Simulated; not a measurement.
# Rb2Yb2S4, PBE: a self-consistent calculation at fixed positions

Program: an electronic-structure code (development build), plane waves with its own PAW datasets. The cell is a known structure type with other elements put in, then strained and with its atoms displaced. It was generated, and needn't be a real material.

## Input

Lengths are in Å, energies in eV and positions fractional. Keys for the starting density, mixing and convergence are left out.

```yaml
crystal:
  lattice:
    - [1.993548, 3.464097, -0.003339]
    - [-2.001785, 3.468853, 0.001025]
    - [-0.017345, -0.00531, 15.910823]
  atoms:
    - { symbol: Rb, position: [0.329715, 0.327782, 0.25106] }
    - { symbol: Rb, position: [0.678149, 0.667347, 0.752032] }
    - { symbol: Yb, position: [0.048438, 0.989105, 0.003027] }
    - { symbol: Yb, position: [0.977892, 0.982345, 0.494388] }
    - { symbol: S, position: [0.315698, 0.356116, 0.588843] }
    - { symbol: S, position: [0.634193, 0.655869, 0.086832] }
    - { symbol: S, position: [0.311427, 0.313758, 0.91083] }
    - { symbol: S, position: [0.633976, 0.676229, 0.412178] }
kpoints:
  mp_grid: { grid: [5, 5, 2], shift: [0.0, 0.0, 0.5] }
magnetization:
  spin_polarized: false
scf:
  occupations: { method: fermi_dirac }
  lower_state_search: "off"
hamiltonian:
  pseudopotentials: { kind: paw }
  xc: pbe
basis:
  ecutwfc: 420
```

## Result

- Free energy: -37744.9773 eV per cell, -4718.1222 eV per atom (its zero depends on the PAW datasets)
- Energy extrapolated to zero smearing: -37744.7716 eV per cell
- Valence electrons: 90
- k-points at the start of the run: 25
- Spin: not polarised

Electrons near each atom are the smooth valence density's integral over a sphere (radii in Å: Rb 1.40, Yb 1.40, S 1.32). The spheres may overlap, only waves up to 11 Å⁻¹ are summed, and the values aren't ionic charges.

| Atom | Electrons |
|---|---|
| Rb 1 | 7.46 |
| Rb 2 | 7.46 |
| Yb 3 | 22.12 |
| Yb 4 | 22.05 |
| S 5 | 5.32 |
| S 6 | 5.42 |
| S 7 | 5.36 |
| S 8 | 5.41 |

Long-wave Fourier components of the smooth valence density, as the integral over the cell of the density times exp(-iG·r), in electrons:

| h k l | d, Å | Re | Im |
|---|---|---|---|
| 0 0 1 | 15.911 | 0.08 | -1.16 |
| 0 0 2 | 7.955 | 38.9 | 1.06 |
| 0 0 3 | 5.304 | 0.02 | -3.38 |
| 0 0 4 | 3.978 | 38.7 | 0.71 |
| 1 1 0 | 3.466 | 22.7 | -0.80 |
| 0 1 0 | 3.465 | 23.6 | 3.19 |
| 1 0 0 | 3.458 | 22.7 | -3.92 |
| 1 1 -1 | 3.388 | -2.37 | -7.13 |
| 0 1 1 | 3.387 | -2.08 | -2.32 |
| 1 1 1 | 3.386 | 1.85 | -11.1 |
| 0 1 -1 | 3.385 | 2.85 | -0.11 |
| 1 0 -1 | 3.381 | 2.29 | -7.83 |
| 1 0 1 | 3.378 | -3.45 | -7.38 |
| 0 0 5 | 3.182 | 0.34 | -4.88 |

This state isn't known to be the ground state.
